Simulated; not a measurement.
# Ce12Al4, r2SCAN: a self-consistent calculation at fixed positions

Program: an electronic-structure code (development build), plane waves with its own PAW datasets. The cell is strained, with displaced atoms. It was generated, and needn't be a real material.

## Input

Lengths are in Å, energies in eV and positions fractional. Keys for the starting density, mixing and convergence are left out.

```yaml
crystal:
  lattice:
    - [12.33106463, -0.01265375, 0.0419875]
    - [-0.00541984, 5.32098771, 0.01325171]
    - [0.05970222, 0.01695394, 6.87604993]
  atoms:
    - { symbol: Ce, position: [0.64696549, 0.2537323, 0.48871092] }
    - { symbol: Ce, position: [0.34761913, 0.74800765, 0.50521716] }
    - { symbol: Ce, position: [0.18889798, 0.24896742, 0.04233558] }
    - { symbol: Ce, position: [0.81038751, 0.75450783, 0.95364435] }
    - { symbol: Ce, position: [0.4330971, 0.24256287, 0.78572964] }
    - { symbol: Ce, position: [0.56298229, 0.74567794, 0.21025451] }
    - { symbol: Al, position: [0.15725642, 0.26121214, 0.50099356] }
    - { symbol: Al, position: [0.84427111, 0.74506577, 0.5019028] }
    - { symbol: Ce, position: [0.93792266, 0.2478502, 0.21523453] }
    - { symbol: Ce, position: [0.06409755, 0.75845462, 0.78706834] }
    - { symbol: Al, position: [0.6889061, 0.24692006, 0.94877009] }
    - { symbol: Al, position: [0.31057185, 0.74003625, 0.04966179] }
    - { symbol: Ce, position: [0.40250492, 0.25867158, 0.26573676] }
    - { symbol: Ce, position: [0.59565249, 0.75579313, 0.73232374] }
    - { symbol: Ce, position: [0.92907359, 0.24917929, 0.73048938] }
    - { symbol: Ce, position: [0.07308438, 0.75267686, 0.26356679] }
kpoints:
  mp_grid: { grid: [2, 4, 3], shift: [0.0, 0.0, 0.0] }
magnetization:
  spin_polarized: false
scf:
  occupations: { method: cold, width: 0.2164 }
  lower_state_search: standard
hamiltonian:
  pseudopotentials: { kind: paw }
  xc: r2scan
basis:
  ecutwfc: 500
```

## Result

- Free energy: -81237.7752 eV per cell, -5077.3609 eV per atom (its zero depends on the PAW datasets)
- Energy extrapolated to zero smearing: -81237.6729 eV per cell
- Valence electrons: 156
- k-points at the start of the run: 14
- Spin: not polarised

Electrons near each atom are the smooth valence density's integral over a sphere (radii in Å: Ce 1.40, Al 1.40). The spheres may overlap, only waves up to 11 Å⁻¹ are summed, and the values aren't ionic charges.

| Atom | Electrons |
|---|---|
| Ce 1 | 9.42 |
| Ce 2 | 9.42 |
| Ce 3 | 9.48 |
| Ce 4 | 9.47 |
| Ce 5 | 9.42 |
| Ce 6 | 9.43 |
| Al 7 | 1.91 |
| Al 8 | 1.90 |
| Ce 9 | 9.42 |
| Ce 10 | 9.43 |
| Al 11 | 1.99 |
| Al 12 | 2.01 |
| Ce 13 | 9.54 |
| Ce 14 | 9.53 |
| Ce 15 | 9.45 |
| Ce 16 | 9.46 |

Long-wave Fourier components of the smooth valence density, as its integral over the cell times exp(-iG·r), in electrons:

| h k l | d, Å | Re | Im |
|---|---|---|---|
| 1 0 0 | 12.330 | -2.02 | -0.86 |
| 0 0 1 | 6.876 | 3.98 | -0.10 |
| 2 0 0 | 6.165 | 20.1 | -0.19 |
| 1 0 1 | 6.036 | 3.58 | 0.17 |
| 1 0 -1 | 5.974 | 23.1 | -0.32 |
| 0 1 0 | 5.321 | 0.49 | 0.00 |
| 1 -1 0 | 4.889 | 4.96 | 0.35 |
| 1 1 0 | 4.882 | -3.23 | 0.28 |
| 2 0 1 | 4.618 | -4.54 | -0.47 |
| 2 0 -1 | 4.563 | -2.82 | -0.08 |
| 0 1 1 | 4.218 | -3.13 | 1.86 |
| 0 1 -1 | 4.198 | 4.55 | -1.09 |
| 3 0 0 | 4.110 | 7.38 | 0.36 |
| 2 -1 0 | 4.032 | -16.0 | 0.01 |

This state isn't known to be the ground state.
